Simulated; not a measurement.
# F6CdTi, PBE +U with spin-orbit coupling: a self-consistent calculation at fixed positions

Program: an electronic-structure code (development build), plane waves with its own PAW datasets. The cell is strained, with displaced atoms. It was generated, and needn't be a real material.

## Input

Lengths are in Å, energies in eV and positions fractional. Keys for the starting density, mixing and convergence are left out.

```yaml
crystal:
  lattice:
    - [5.114424, -0.056999, 0.095119]
    - [-2.489727, 1.481135, 4.482221]
    - [2.606575, -4.565889, 0.106273]
  atoms:
    - { symbol: F, position: [0.367305, 0.203501, 0.046396] }
    - { symbol: F, position: [0.049246, 0.217813, 0.802426] }
    - { symbol: F, position: [0.783568, 0.200417, 0.37696] }
    - { symbol: F, position: [0.601329, 0.786058, 0.958974] }
    - { symbol: F, position: [0.97258, 0.786358, 0.216437] }
    - { symbol: F, position: [0.234909, 0.791944, 0.608585] }
    - { symbol: Cd, position: [0.997166, 0.985828, 0.998818] }
    - { symbol: Ti, position: [0.488095, 0.52535, 0.504493], spin: 1, spin_axis: [0.49568, -0.86827, 0.02021] }
kpoints:
  mp_grid: { grid: [4, 4, 4], shift: [0.0, 0.0, 0.0] }
magnetization:
  noncollinear: true
  spin_orbit: true
scf:
  occupations: { method: gaussian, width: 0.1585 }
hamiltonian:
  pseudopotentials: { kind: paw_fr }
  xc: pbe
  hubbard:
    sites: [{ species: Ti, l: d, u_eff: 2.1 }]
    projectors: all-electron-ortho-atomic
basis:
  ecutwfc: 420
```

## Result

- Free energy: -15600.2003 eV per cell, -1950.0250 eV per atom (its zero depends on the PAW datasets)
- Energy extrapolated to zero smearing: -15600.1826 eV per cell
- Valence electrons: 74
- k-points at the start of the run: 64
- Spin: spinor wavefunctions
- Total spin moment of the cell: about (0.0, 0.0, 0.1) μB

Electrons near each atom are the smooth valence density's integral over a sphere (radii in Å: F 0.96, Cd 1.40, Ti 1.40). The spheres may overlap, only waves up to 11 Å⁻¹ are summed, and the values aren't ionic charges. The spin moments are the program's own, under a smooth weight round each atom that overlaps its neighbours', so an atom can show some of a neighbour's spin and they needn't add up to the total.

| Atom | Electrons | Spin moment (x, y, z), μB |
|---|---|---|
| F 1 | 6.78 | -0.17, -0.04, -0.01 |
| F 2 | 6.78 | -0.15, -0.03, -0.01 |
| F 3 | 6.78 | -0.10, -0.03, -0.01 |
| F 4 | 6.73 | -0.13, -0.03, -0.01 |
| F 5 | 6.77 | -0.14, -0.03, -0.01 |
| F 6 | 6.78 | -0.06, -0.02, -0.01 |
| Cd 7 | 21.12 | -0.43, -0.10, -0.04 |
| Ti 8 | 10.20 | 0.87, 0.20, 0.13 |

Eigenvalues of the Hubbard occupation matrices (spin and orbital together):

- Ti 8 3d: 0.03 0.06 0.07 0.07 0.12 0.12 0.12 0.16 0.28 0.97

Long-wave Fourier components of the smooth valence density, as the integral over the cell of the density times exp(-iG·r), in electrons:

| h k l | d, Å | Re | Im |
|---|---|---|---|
| 0 1 0 | 4.546 | 16.9 | 2.97 |
| 0 0 1 | 4.337 | 13.3 | -0.47 |
| 1 0 0 | 4.222 | 12.0 | -2.17 |
| 1 -1 1 | 4.212 | 12.5 | -2.01 |
| 1 0 1 | 3.832 | 25.0 | -1.00 |
| 0 1 -1 | 3.733 | 23.5 | -0.10 |
| 1 -1 0 | 3.673 | 22.6 | 1.82 |
| 0 1 1 | 2.759 | 20.4 | -1.39 |
| 1 1 0 | 2.723 | 20.4 | -0.67 |
| 1 -2 1 | 2.659 | 20.2 | 1.50 |
| 1 -1 2 | 2.627 | 4.01 | 1.86 |
| 1 0 -1 | 2.578 | 5.58 | 0.97 |
| 2 -1 1 | 2.555 | 3.14 | 1.19 |
| 1 1 1 | 2.380 | 1.83 | -0.04 |

This state isn't known to be the ground state.
